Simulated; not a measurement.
# Hf4CuSi4, PBE: a self-consistent calculation at fixed positions

Program: an electronic-structure code (development build), plane waves with its own PAW datasets. The cell is strained, with displaced atoms. It was generated, and needn't be a real material.

## Input

Lengths are in Å, energies in eV and positions fractional. Keys for the starting density, mixing and convergence are left out.

```yaml
crystal:
  lattice:
    - [-0.00523, 3.717534, -0.001399]
    - [4.818277, -1.865527, 0.000522]
    - [-1.890145, 1.864452, -8.117846]
  atoms:
    - { symbol: Hf, position: [0.145989, 0.820181, 0.609175] }
    - { symbol: Hf, position: [0.885244, 0.153833, 0.392034] }
    - { symbol: Hf, position: [0.775123, 0.389443, 0.835606] }
    - { symbol: Hf, position: [0.197783, 0.65534, 0.183094] }
    - { symbol: Cu, position: [0.949455, 0.986382, 0.984221] }
    - { symbol: Si, position: [0.406558, 0.381479, 0.594919] }
    - { symbol: Si, position: [0.604137, 0.639499, 0.401175] }
    - { symbol: Si, position: [0.456588, 0.788741, 0.86456] }
    - { symbol: Si, position: [0.509712, 0.226073, 0.131685] }
kpoints:
  mp_grid: { grid: [5, 4, 3], shift: [0.0, 0.5, 0.0] }
magnetization:
  spin_polarized: false
scf:
  occupations: { method: gaussian, width: 0.1606 }
  lower_state_search: "off"
hamiltonian:
  pseudopotentials: { kind: paw }
  xc: pbe
basis:
  ecutwfc: 420
```

## Result

- Free energy: -72058.7707 eV per cell, -8006.5301 eV per atom (its zero depends on the PAW datasets)
- Energy extrapolated to zero smearing: -72058.7415 eV per cell
- Valence electrons: 139
- k-points at the start of the run: 30
- Spin: not polarised

Electrons near each atom are the smooth valence density's integral over a sphere (radii in Å: Hf 1.40, Cu 1.40, Si 1.40). The spheres may overlap, only waves up to 11 Å⁻¹ are summed, and the values aren't ionic charges.

| Atom | Electrons |
|---|---|
| Hf 1 | 24.24 |
| Hf 2 | 24.19 |
| Hf 3 | 24.09 |
| Hf 4 | 24.11 |
| Cu 5 | 19.12 |
| Si 6 | 3.98 |
| Si 7 | 4.15 |
| Si 8 | 4.02 |
| Si 9 | 3.67 |

Long-wave Fourier components of the smooth valence density, as its integral over the cell times exp(-iG·r), in electrons:

| h k l | d, Å | Re | Im |
|---|---|---|---|
| 0 0 1 | 8.117 | 1.67 | 0.61 |
| 0 1 0 | 4.691 | 7.20 | 7.51 |
| 0 1 -1 | 4.530 | -13.1 | 3.45 |
| 0 0 2 | 4.059 | 1.93 | 5.96 |
| 0 1 1 | 3.713 | -6.33 | -2.82 |
| 0 1 -2 | 3.484 | -16.8 | -4.43 |
| 1 -1 1 | 3.443 | 41.0 | -1.24 |
| 1 0 0 | 3.436 | 43.9 | 2.83 |
| 1 -1 0 | 3.326 | -25.9 | -1.93 |
| 1 0 1 | 3.322 | -15.1 | 5.45 |
| 1 -1 2 | 3.033 | 8.47 | 15.7 |
| 1 0 -1 | 3.026 | 12.4 | 11.2 |
| 1 -1 -1 | 2.809 | -25.4 | -3.52 |
| 1 0 2 | 2.808 | -38.7 | 10.1 |

This state isn't known to be the ground state.
